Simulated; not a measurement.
# Sb2Ba4O12Nd2, PBE: a self-consistent calculation at fixed positions

Program: an electronic-structure code (development build), plane waves with its own PAW datasets. The cell is a slab in vacuum. It was generated, and needn't be a real material.

## Input

Lengths are in Å, energies in eV and positions fractional. Keys for the starting density, mixing and convergence are left out.

```yaml
crystal:
  lattice:
    - [6.037061, 0.0, 0.0]
    - [-3.00931, 5.214271, 0.0]
    - [0.0, 0.0, 19.452065]
  atoms:
    - { symbol: Sb, position: [0.216404, 0.803057, 0.162611], spin: 0.0 }
    - { symbol: Sb, position: [0.553426, 0.456087, 0.409037], spin: 0.0 }
    - { symbol: Ba, position: [0.522455, 0.461083, 0.220651], spin: 0.0 }
    - { symbol: Ba, position: [0.879221, 0.101735, 0.472202], spin: 0.0 }
    - { symbol: Ba, position: [0.867679, 0.094479, 0.094951], spin: 0.0 }
    - { symbol: Ba, position: [0.220991, 0.773707, 0.349492], spin: 0.0 }
    - { symbol: O, position: [0.358885, 0.125806, 0.106881], spin: 0.0 }
    - { symbol: O, position: [0.681067, 0.757114, 0.351763], spin: 0.0 }
    - { symbol: O, position: [0.070991, 0.938763, 0.213904], spin: 0.0 }
    - { symbol: O, position: [0.3526, 0.59958, 0.477849], spin: 0.0 }
    - { symbol: O, position: [0.020512, 0.470074, 0.21898], spin: 0.0 }
    - { symbol: O, position: [0.348869, 0.128266, 0.476652], spin: 0.0 }
    - { symbol: O, position: [0.354117, 0.636759, 0.095158], spin: 0.0 }
    - { symbol: O, position: [0.716784, 0.321655, 0.352478], spin: 0.0 }
    - { symbol: O, position: [0.546737, 0.984121, 0.2095], spin: 0.0 }
    - { symbol: O, position: [0.843851, 0.601635, 0.468513], spin: 0.0 }
    - { symbol: O, position: [0.893282, 0.643564, 0.100292], spin: 0.0 }
    - { symbol: O, position: [0.235107, 0.288158, 0.348988], spin: 0.0 }
    - { symbol: Nd, position: [0.55689, 0.479053, 0.02663], spin: 3.0 }
    - { symbol: Nd, position: [0.874485, 0.131006, 0.287344], spin: 3.0 }
kpoints:
  mp_grid: { grid: [4, 4, 1], shift: [0.0, 0.0, 0.0] }
magnetization:
  spin_polarized: true
scf:
  occupations: { method: gaussian, width: 0.1355 }
hamiltonian:
  pseudopotentials: { kind: paw }
  xc: pbe
basis:
  ecutwfc: 420
```

## Result

- Free energy: -58250.2554 eV per cell, -2912.5128 eV per atom (its zero depends on the PAW datasets)
- Energy extrapolated to zero smearing: -58250.2277 eV per cell
- Valence electrons: 170
- k-points at the start of the run: 10
- Spin: collinear
- Total spin moment of the cell: about 5.8 μB

Electrons near each atom are the smooth valence density's integral over a sphere (radii in Å: Sb 1.40, Ba 1.40, O 0.95, Nd 1.40). The spheres may overlap, only waves up to 11 Å⁻¹ are summed, and the values aren't ionic charges. The spin moments are the program's own, from other spheres that don't overlap.

| Atom | Electrons | Spin moment, μB |
|---|---|---|
| Sb 1 | 14.17 | 0.00 |
| Sb 2 | 13.95 | 0.00 |
| Ba 3 | 7.36 | 0.00 |
| Ba 4 | 7.31 | 0.00 |
| Ba 5 | 7.35 | 0.02 |
| Ba 6 | 7.35 | 0.00 |
| O 7 | 5.68 | -0.02 |
| O 8 | 5.75 | -0.01 |
| O 9 | 5.84 | -0.01 |
| O 10 | 5.42 | -0.48 |
| O 11 | 5.69 | -0.01 |
| O 12 | 5.45 | -0.40 |
| O 13 | 5.64 | -0.02 |
| O 14 | 5.77 | -0.01 |
| O 15 | 5.73 | -0.01 |
| O 16 | 5.62 | -0.12 |
| O 17 | 5.66 | -0.03 |
| O 18 | 5.70 | -0.01 |
| Nd 19 | 11.67 | 3.27 |
| Nd 20 | 11.79 | 2.76 |

Long-wave Fourier components of the smooth valence density, as its integral over the cell times exp(-iG·r), in electrons:

| h k l | d, Å | Re | Im |
|---|---|---|---|
| 0 0 1 | 19.452 | -9.93 | -106 |
| 0 0 2 | 9.726 | 1.66 | -0.41 |
| 0 0 3 | 6.484 | -14.0 | -34.2 |
| 1 0 0 | 5.229 | -11.1 | 0.78 |
| 1 -1 0 | 5.221 | 10.3 | -9.82 |
| 0 1 0 | 5.214 | -12.2 | 0.47 |
| 1 0 1 | 5.050 | -1.11 | -7.53 |
| 1 0 -1 | 5.050 | 2.69 | -6.80 |
| 1 -1 1 | 5.042 | -10.1 | -1.89 |
| 1 -1 -1 | 5.042 | -3.40 | -6.62 |
| 0 1 1 | 5.037 | 5.34 | 9.97 |
| 0 1 -1 | 5.037 | 1.85 | 10.7 |
| 0 0 4 | 4.863 | -4.43 | 7.84 |
| 1 0 2 | 4.605 | -33.7 | -2.80 |

This state isn't known to be the ground state. An open f shell has many self-consistent states, and a run often ends in a higher one.
